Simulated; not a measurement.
# TiRe, a composed functional: a self-consistent calculation at fixed positions

Program: an electronic-structure code (development build), plane waves with its own PAW datasets. The cell is a crystal's, with a point defect. It was generated, and needn't be a real material.

## Input

Lengths are in Å, energies in eV and positions fractional. Keys for the starting density, mixing and convergence are left out.

```yaml
crystal:
  lattice:
    - [3.023186, -0.0099, -0.013343]
    - [-0.0099, 2.985446, -0.01704]
    - [-0.013343, -0.01704, 2.978837]
  atoms:
    - { symbol: Ti, position: [0.963798, 0.964638, 0.960708] }
    - { symbol: Re, position: [0.437189, 0.495206, 0.500332] }
kpoints:
  mp_grid: { grid: [6, 6, 6], shift: [0.5, 0.0, 0.5] }
magnetization:
  spin_polarized: false
scf:
  occupations: { method: gaussian, width: 0.0873 }
  lower_state_search: "off"
hamiltonian:
  pseudopotentials: { kind: paw }
  xc: { exchange: r2scan, correlation: pbe }
basis:
  ecutwfc: 500
```

## Result

- Free energy: -13383.1685 eV per cell, -6691.5842 eV per atom (its zero depends on the PAW datasets)
- Energy extrapolated to zero smearing: -13383.1652 eV per cell
- Valence electrons: 27
- k-points at the start of the run: 108
- Spin: not polarised

Electrons near each atom are the smooth valence density's integral over a sphere (radii in Å: Ti 1.40, Re 1.40). The spheres may overlap, only waves up to 11 Å⁻¹ are summed, and the values aren't ionic charges.

| Atom | Electrons |
|---|---|
| Ti 1 | 11.77 |
| Re 2 | 14.11 |

Long-wave Fourier components of the smooth valence density, as its integral over the cell times exp(-iG·r), in electrons:

| h k l | d, Å | Re | Im |
|---|---|---|---|
| 1 0 0 | 3.023 | -0.51 | -1.56 |
| 0 1 0 | 2.985 | -1.10 | 1.38 |
| 0 0 1 | 2.979 | -1.15 | 1.82 |
| 1 0 -1 | 2.131 | 9.89 | 1.87 |
| 1 -1 0 | 2.131 | 9.93 | 1.85 |
| 0 1 -1 | 2.121 | 10.2 | 0.04 |
| 1 1 0 | 2.117 | 9.21 | 4.31 |
| 1 0 1 | 2.112 | 9.21 | 4.27 |
| 0 1 1 | 2.096 | 9.46 | 2.43 |
| 1 1 -1 | 1.738 | 0.78 | -0.59 |
| 1 -1 1 | 1.735 | 0.66 | -0.20 |
| 1 -1 -1 | 1.732 | 0.67 | -2.09 |
| 1 1 1 | 1.714 | -0.02 | 1.11 |
| 2 0 0 | 1.512 | 4.32 | 2.95 |

This state isn't known to be the ground state.
